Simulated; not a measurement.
# As2Cu2Cs2, a composed functional: a self-consistent calculation at fixed positions

Program: an electronic-structure code (development build), plane waves with its own PAW datasets. The cell is a known structure type with other elements put in, at an estimated volume. It was generated, and needn't be a real material.

## Input

Lengths are in Å, energies in eV and positions fractional. Keys for the starting density, mixing and convergence are left out.

```yaml
crystal:
  lattice:
    - [4.829896, 0.0, 0.0]
    - [0.0, 4.829896, 0.0]
    - [0.0, 0.0, 8.126765]
  atoms:
    - { symbol: As, position: [0.0, 0.5, 0.213] }
    - { symbol: As, position: [0.5, 0.0, 0.787] }
    - { symbol: Cu, position: [0.0, 0.0, 0.0], spin: 1.0 }
    - { symbol: Cu, position: [0.5, 0.5, 0.0], spin: 1.0 }
    - { symbol: Cs, position: [0.0, 0.5, 0.64] }
    - { symbol: Cs, position: [0.5, 0.0, 0.36] }
kpoints:
  mp_grid: { grid: [4, 4, 3], shift: [0, 0, 0] }
magnetization:
  spin_polarized: true
scf:
  occupations: { method: fermi_dirac, width: 0.0505 }
hamiltonian:
  pseudopotentials: { kind: paw }
  xc:
    exchange: hjs_pbesol
    correlation: pbesol
    exx: { coeff: 0.265, omega: 0.191 }
basis:
  ecutwfc: 420
```

## Result

- Free energy: -34080.6697 eV per cell, -5680.1116 eV per atom (its zero depends on the PAW datasets)
- Energy extrapolated to zero smearing: -34080.6498 eV per cell
- Valence electrons: 86
- k-points at the start of the run: 12
- Spin: collinear
- Total spin moment of the cell: about 1.9 μB

Electrons near each atom are the smooth valence density's integral over a sphere (radii in Å: As 1.40, Cu 1.40, Cs 1.40). The spheres may overlap, only waves up to 11 Å⁻¹ are summed, and the values aren't ionic charges. The spin moments are the program's own, from other spheres that don't overlap.

| Atom | Electrons | Spin moment, μB |
|---|---|---|
| As 1 | 13.73 | 0.53 |
| As 2 | 13.73 | 0.53 |
| Cu 3 | 18.01 | 0.10 |
| Cu 4 | 18.01 | 0.10 |
| Cs 5 | 6.70 | 0.03 |
| Cs 6 | 6.70 | 0.03 |

Long-wave Fourier components of the smooth valence density, as its integral over the cell times exp(-iG·r), in electrons:

| h k l | d, Å | Re | Im |
|---|---|---|---|
| 0 0 1 | 8.127 | 33.5 | 0.00 |
| 0 1 1 | 4.152 | 0.00 | 15.9 |
| 0 1 -1 | 4.152 | 0.00 | -15.9 |
| 1 0 1 | 4.152 | 0.00 | -15.9 |
| 1 0 -1 | 4.152 | 0.00 | 15.9 |
| 0 0 2 | 4.063 | 9.36 | 0.00 |
| 1 1 0 | 3.415 | 1.47 | 0.00 |
| 1 -1 0 | 3.415 | 1.47 | 0.00 |
| 1 1 1 | 3.148 | 29.3 | 0.00 |
| 1 1 -1 | 3.148 | 29.3 | 0.00 |
| 1 -1 1 | 3.148 | 29.3 | 0.00 |
| 1 -1 -1 | 3.148 | 29.3 | 0.00 |
| 0 1 2 | 3.109 | 0.00 | 15.4 |
| 0 1 -2 | 3.109 | 0.00 | -15.4 |

This state isn't known to be the ground state.
